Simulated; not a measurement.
# S, PBE: a self-consistent calculation at fixed positions

Program: an electronic-structure code (development build), plane waves with its own PAW datasets. The system is an isolated atom, molecule or cluster in a periodic box.

## Input

Lengths are in Å, energies in eV and positions fractional. Keys for the starting density, mixing and convergence are left out.

```yaml
crystal:
  lattice:
    - [10.853768, 0.0, 0.0]
    - [0.0, 10.853768, 0.0]
    - [0.0, 0.0, 10.853768]
  atoms:
    - { symbol: S, position: [0.5, 0.5, 0.5], spin: 2.0 }
kpoints:
  mp_grid: { grid: [1, 1, 1], shift: [0.0, 0.0, 0.0] }
magnetization:
  spin_polarized: true
scf:
  occupations: { method: fermi_dirac }
hamiltonian:
  pseudopotentials: { kind: paw }
  xc: pbe
basis:
  ecutwfc: 420
```

## Result

- Free energy: -899.0269 eV per cell, -899.0269 eV per atom (its zero depends on the PAW datasets)
- Energy extrapolated to zero smearing: -898.9763 eV per cell
- Valence electrons: 6
- k-points at the start of the run: 1 (the crystal's symmetry wasn't imposed)
- Spin: collinear
- Total spin moment of the cell: about 2.0 μB

Electrons near each atom are the smooth valence density's integral over a sphere (radii in Å: S 1.32). The spheres may overlap, only waves up to 11 Å⁻¹ are summed, and the values aren't ionic charges. The spin moments are the program's own, from other spheres that don't overlap.

| Atom | Electrons | Spin moment, μB |
|---|---|---|
| S 1 | 4.71 | 2.00 |

Long-wave Fourier components of the smooth valence density, as its integral over the cell times exp(-iG·r), in electrons:

| h k l | d, Å | Re | Im |
|---|---|---|---|
| 0 0 1 | 10.854 | -5.58 | 0.00 |
| 0 1 0 | 10.854 | -5.58 | 0.00 |
| 1 0 0 | 10.854 | -5.61 | 0.00 |
| 0 1 1 | 7.675 | 5.14 | 0.00 |
| 0 1 -1 | 7.675 | 5.26 | 0.00 |
| 1 0 1 | 7.675 | 5.21 | 0.00 |
| 1 0 -1 | 7.675 | 5.25 | 0.00 |
| 1 1 0 | 7.675 | 5.20 | 0.00 |
| 1 -1 0 | 7.675 | 5.24 | 0.00 |
| 1 1 1 | 6.266 | -4.78 | 0.00 |
| 1 1 -1 | 6.266 | -4.92 | 0.00 |
| 1 -1 1 | 6.266 | -4.92 | 0.00 |
| 1 -1 -1 | 6.266 | -4.84 | 0.00 |
| 0 0 2 | 5.427 | 4.52 | 0.00 |

This state isn't known to be the ground state.
